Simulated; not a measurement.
# Y2C2I2, HSE06: a self-consistent calculation at fixed positions

Program: an electronic-structure code (development build), plane waves with its own PAW datasets. The cell is strained, with displaced atoms. It was generated, and needn't be a real material.

## Input

Lengths are in Å, energies in eV and positions fractional. Keys for the starting density, mixing and convergence are left out.

```yaml
crystal:
  lattice:
    - [-0.094798, 3.780801, -0.016607]
    - [3.584591, -1.978357, 0.072083]
    - [0.348893, 0.031393, -10.121329]
  atoms:
    - { symbol: "Y", position: [0.146518, 0.315145, 0.851375] }
    - { symbol: "Y", position: [0.867218, 0.720302, 0.133736] }
    - { symbol: C, position: [0.401344, 0.861678, 0.964911] }
    - { symbol: C, position: [0.581978, 0.148729, 0.028224] }
    - { symbol: I, position: [0.160453, 0.329117, 0.334136] }
    - { symbol: I, position: [0.823931, 0.637022, 0.678809] }
kpoints:
  mp_grid: { grid: [4, 4, 1], shift: [0, 0, 0] }
magnetization:
  spin_polarized: false
scf:
  occupations: { method: fermi_dirac }
hamiltonian:
  pseudopotentials: { kind: paw }
  xc: hse06
basis:
  ecutwfc: 420
```

## Result

The hybrid ran on the mesh above. Its free energy and density were then corrected to a 6×5×2 mesh, by adding the change that a PBE run showed between the two meshes.

- Free energy: -23243.8021 eV per cell, -3873.9670 eV per atom (its zero depends on the PAW datasets)
- Valence electrons: 64
- k-points at the start of the run: 10
- Spin: not polarised

Electrons near each atom are the smooth valence density's integral over a sphere (radii in Å: Y 1.40, C 1.06, I 1.40). The spheres may overlap, only waves up to 11 Å⁻¹ are summed, and the values aren't ionic charges.

| Atom | Electrons |
|---|---|
| Y 1 | 9.08 |
| Y 2 | 8.97 |
| C 3 | 4.53 |
| C 4 | 4.51 |
| I 5 | 15.21 |
| I 6 | 15.30 |

Long-wave Fourier components of the smooth valence density, as its integral over the cell times exp(-iG·r), in electrons:

| h k l | d, Å | Re | Im |
|---|---|---|---|
| 0 0 1 | 10.126 | 5.18 | 1.36 |
| 0 0 2 | 5.063 | -12.5 | 1.30 |
| 0 1 0 | 3.534 | -13.4 | -1.13 |
| 1 -1 0 | 3.403 | 11.2 | -0.55 |
| 0 0 3 | 3.375 | 16.0 | -3.90 |
| 0 1 1 | 3.354 | -1.58 | -1.16 |
| 0 1 -1 | 3.319 | 14.9 | 4.71 |
| 1 0 0 | 3.264 | 13.6 | -0.03 |
| 1 -1 -1 | 3.227 | -14.6 | 0.33 |
| 1 -1 1 | 3.224 | 4.03 | -2.19 |
| 1 0 1 | 3.119 | -13.5 | -0.41 |
| 1 0 -1 | 3.094 | 4.47 | 1.04 |
| 0 1 2 | 2.921 | 30.8 | 0.34 |
| 0 1 -2 | 2.875 | -11.5 | 0.20 |

This state isn't known to be the ground state.
